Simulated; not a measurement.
# Cu2Ga8F4, PBE: a self-consistent calculation at fixed positions

Program: an electronic-structure code (development build), plane waves with its own PAW datasets. The cell is a known structure type with other elements put in, then strained and with its atoms displaced. It was generated, and needn't be a real material.

## Input

Lengths are in Å, energies in eV and positions fractional. Keys for the starting density, mixing and convergence are left out.

```yaml
crystal:
  lattice:
    - [3.595721, -0.036112, -0.020022]
    - [1.956125, -15.85137, -0.121504]
    - [0.019974, -0.025379, -3.616461]
  atoms:
    - { symbol: Cu, position: [0.804883, 0.50681, 0.749975] }
    - { symbol: Cu, position: [0.241237, 0.501257, 0.288479] }
    - { symbol: Ga, position: [0.490812, 0.049274, 0.767586] }
    - { symbol: Ga, position: [0.499541, 0.962329, 0.216684] }
    - { symbol: Ga, position: [0.183444, 0.595725, 0.761127] }
    - { symbol: Ga, position: [0.795479, 0.408838, 0.253823] }
    - { symbol: Ga, position: [0.88119, 0.22009, 0.748655] }
    - { symbol: Ga, position: [0.119115, 0.773584, 0.237481] }
    - { symbol: Ga, position: [0.595617, 0.784641, 0.738173] }
    - { symbol: Ga, position: [0.413489, 0.236551, 0.290824] }
    - { symbol: F, position: [0.309246, 0.352609, 0.766141] }
    - { symbol: F, position: [0.713419, 0.649843, 0.20437] }
    - { symbol: F, position: [0.025743, 0.906805, 0.743425] }
    - { symbol: F, position: [0.906605, 0.100822, 0.250169] }
kpoints:
  mp_grid: { grid: [5, 2, 5], shift: [0.0, 0.0, 0.0] }
magnetization:
  spin_polarized: false
scf:
  occupations: { method: fermi_dirac }
  lower_state_search: "off"
hamiltonian:
  pseudopotentials: { kind: paw }
  xc: pbe
basis:
  ecutwfc: 420
```

## Result

- Free energy: -46741.4707 eV per cell, -3338.6765 eV per atom (its zero depends on the PAW datasets)
- Energy extrapolated to zero smearing: -46741.3898 eV per cell
- Valence electrons: 170
- k-points at the start of the run: 26
- Spin: not polarised

Electrons near each atom are the smooth valence density's integral over a sphere (radii in Å: Cu 1.40, Ga 1.40, F 0.96). The spheres may overlap, only waves up to 11 Å⁻¹ are summed, and the values aren't ionic charges.

| Atom | Electrons |
|---|---|
| Cu 1 | 19.08 |
| Cu 2 | 18.98 |
| Ga 3 | 12.04 |
| Ga 4 | 12.03 |
| Ga 5 | 12.26 |
| Ga 6 | 12.03 |
| Ga 7 | 11.98 |
| Ga 8 | 11.97 |
| Ga 9 | 11.94 |
| Ga 10 | 12.00 |
| F 11 | 6.62 |
| F 12 | 6.62 |
| F 13 | 6.63 |
| F 14 | 6.62 |

Long-wave Fourier components of the smooth valence density, as its integral over the cell times exp(-iG·r), in electrons:

| h k l | d, Å | Re | Im |
|---|---|---|---|
| 0 1 0 | 15.830 | -23.0 | -0.02 |
| 0 2 0 | 7.915 | 21.1 | -1.61 |
| 0 3 0 | 5.277 | -26.5 | 2.03 |
| 0 4 0 | 3.957 | 40.2 | -5.79 |
| 0 0 1 | 3.616 | -0.74 | 1.13 |
| 1 1 0 | 3.580 | -14.3 | 5.71 |
| 1 0 0 | 3.564 | -1.72 | 1.94 |
| 0 1 1 | 3.536 | 1.19 | 5.32 |
| 0 1 -1 | 3.515 | 7.92 | 2.62 |
| 1 2 0 | 3.424 | -1.57 | -3.32 |
| 1 -1 0 | 3.382 | -24.9 | -0.53 |
| 0 2 1 | 3.306 | 8.22 | -0.67 |
| 0 2 -1 | 3.272 | -6.69 | -1.89 |
| 0 5 0 | 3.166 | 7.90 | 0.28 |

This state isn't known to be the ground state.
